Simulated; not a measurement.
# ZnPtC6N6, r2SCAN: a self-consistent calculation at fixed positions

Program: an electronic-structure code (development build), plane waves with its own PAW datasets. The cell is strained, with displaced atoms. It was generated, and needn't be a real material.

## Input

Lengths are in Å, energies in eV and positions fractional. Keys for the starting density, mixing and convergence are left out.

```yaml
crystal:
  lattice:
    - [-0.01419073, 5.37324793, 5.08112071]
    - [5.3301181, -0.07156328, 5.13849326]
    - [5.20167333, 5.30217572, 0.05688149]
  atoms:
    - { symbol: Zn, position: [0.4858779, 0.50064374, 0.51583464] }
    - { symbol: Pt, position: [0.99605521, 0.02092349, 0.98600877] }
    - { symbol: C, position: [0.18220016, 0.20568164, 0.80377911] }
    - { symbol: C, position: [0.83454514, 0.80349981, 0.17459219] }
    - { symbol: C, position: [0.80001491, 0.20667046, 0.19500546] }
    - { symbol: C, position: [0.17066943, 0.80358591, 0.82147176] }
    - { symbol: C, position: [0.19464692, 0.80115676, 0.19381277] }
    - { symbol: C, position: [0.81385696, 0.18751371, 0.80316431] }
    - { symbol: "N", position: [0.30718302, 0.30538194, 0.70864851] }
    - { symbol: "N", position: [0.72913414, 0.67447379, 0.30006706] }
    - { symbol: "N", position: [0.70611447, 0.29826951, 0.30055961] }
    - { symbol: "N", position: [0.29571984, 0.72453418, 0.68597802] }
    - { symbol: "N", position: [0.29852711, 0.69399821, 0.28359111] }
    - { symbol: "N", position: [0.68859975, 0.26770161, 0.73066339] }
kpoints:
  mp_grid: { grid: [3, 3, 3], shift: [0.5, 0.0, 0.0] }
magnetization:
  spin_polarized: false
scf:
  occupations: { method: cold, width: 0.0228 }
  lower_state_search: "off"
hamiltonian:
  pseudopotentials: { kind: paw }
  xc: r2scan
basis:
  ecutwfc: 500
```

## Result

- Free energy: -19673.9380 eV per cell, -1405.2813 eV per atom (its zero depends on the PAW datasets)
- Energy extrapolated to zero smearing: -19673.9380 eV per cell
- Valence electrons: 84
- k-points at the start of the run: 14
- Spin: not polarised

Electrons near each atom are the smooth valence density's integral over a sphere (radii in Å: Zn 1.40, Pt 1.40, C 1.06, N 1.02). The spheres may overlap, only waves up to 11 Å⁻¹ are summed, and the values aren't ionic charges.

| Atom | Electrons |
|---|---|
| Zn 1 | 11.52 |
| Pt 2 | 17.89 |
| C 3 | 4.84 |
| C 4 | 4.61 |
| C 5 | 5.14 |
| C 6 | 4.69 |
| C 7 | 5.05 |
| C 8 | 5.01 |
| N 9 | 5.42 |
| N 10 | 5.24 |
| N 11 | 5.66 |
| N 12 | 5.36 |
| N 13 | 5.62 |
| N 14 | 5.51 |

Long-wave Fourier components of the smooth valence density, as its integral over the cell times exp(-iG·r), in electrons:

| h k l | d, Å | Re | Im |
|---|---|---|---|
| 0 1 0 | 6.146 | 3.41 | -2.43 |
| 1 0 0 | 6.054 | 5.32 | -0.35 |
| 1 1 1 | 6.041 | 3.16 | -0.11 |
| 0 0 1 | 5.951 | 5.08 | 2.42 |
| 1 0 1 | 5.372 | 43.3 | 1.11 |
| 0 1 1 | 5.271 | 43.5 | 0.46 |
| 1 1 0 | 5.080 | 43.5 | 1.17 |
| 1 -1 0 | 3.814 | 13.3 | 1.19 |
| 1 1 2 | 3.713 | 13.4 | -1.19 |
| 1 2 1 | 3.699 | 13.9 | 1.16 |
| 2 1 1 | 3.692 | 14.9 | 1.46 |
| 0 1 -1 | 3.691 | 13.3 | -4.08 |
| 1 0 -1 | 3.618 | 14.5 | 2.13 |
| 1 -1 1 | 3.247 | 1.48 | 3.28 |

This state isn't known to be the ground state.
